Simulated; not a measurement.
# Si2NdCo2, r2SCAN: a self-consistent calculation at fixed positions

Program: an electronic-structure code (development build), plane waves with its own PAW datasets. The cell is strained, with displaced atoms. It was generated, and needn't be a real material.

## Input

Lengths are in Å, energies in eV and positions fractional. Keys for the starting density, mixing and convergence are left out.

```yaml
crystal:
  lattice:
    - [0.028274, 4.115334, 0.038781]
    - [4.163608, 0.028274, -0.044638]
    - [2.151794, 2.023278, -4.815431]
  atoms:
    - { symbol: Si, position: [0.380937, 0.369603, 0.234535] }
    - { symbol: Si, position: [0.61399, 0.611608, 0.770584] }
    - { symbol: Nd, position: [0.003244, 0.000758, 0.002141] }
    - { symbol: Co, position: [0.750083, 0.248269, 0.498423] }
    - { symbol: Co, position: [0.252666, 0.747789, 0.504551] }
kpoints:
  mp_grid: { grid: [5, 5, 4], shift: [0.0, 0.0, 0.0] }
magnetization:
  spin_polarized: false
scf:
  occupations: { method: fermi_dirac }
  lower_state_search: standard
hamiltonian:
  pseudopotentials: { kind: paw }
  xc: r2scan
basis:
  ecutwfc: 500
```

## Result

- Free energy: -18886.2824 eV per cell, -3777.2565 eV per atom (its zero depends on the PAW datasets)
- Energy extrapolated to zero smearing: -18886.0990 eV per cell
- Valence electrons: 56
- k-points at the start of the run: 51
- Spin: not polarised

Electrons near each atom are the smooth valence density's integral over a sphere (radii in Å: Si 1.40, Nd 1.40, Co 1.39). The spheres may overlap, only waves up to 11 Å⁻¹ are summed, and the values aren't ionic charges.

| Atom | Electrons |
|---|---|
| Si 1 | 3.69 |
| Si 2 | 3.69 |
| Nd 3 | 11.54 |
| Co 4 | 16.72 |
| Co 5 | 16.72 |

Long-wave Fourier components of the smooth valence density, as its integral over the cell times exp(-iG·r), in electrons:

| h k l | d, Å | Re | Im |
|---|---|---|---|
| 0 0 1 | 4.811 | -19.4 | 0.14 |
| 0 1 1 | 3.852 | 5.12 | -0.29 |
| 1 0 0 | 3.810 | 5.45 | -0.22 |
| 0 1 0 | 3.789 | 5.69 | -0.20 |
| 1 0 1 | 3.756 | 6.38 | -0.30 |
| 1 1 1 | 2.947 | -16.7 | 0.03 |
| 1 -1 0 | 2.906 | -16.7 | 0.34 |
| 0 1 2 | 2.569 | 6.69 | -0.15 |
| 1 0 -1 | 2.554 | 5.54 | -0.01 |
| 1 -1 -1 | 2.521 | 28.0 | -0.28 |
| 1 1 2 | 2.515 | 27.9 | -0.60 |
| 0 1 -1 | 2.513 | 6.10 | 0.10 |
| 1 1 0 | 2.511 | 27.8 | -0.04 |
| 1 0 2 | 2.506 | 4.49 | -0.21 |

This state isn't known to be the ground state.
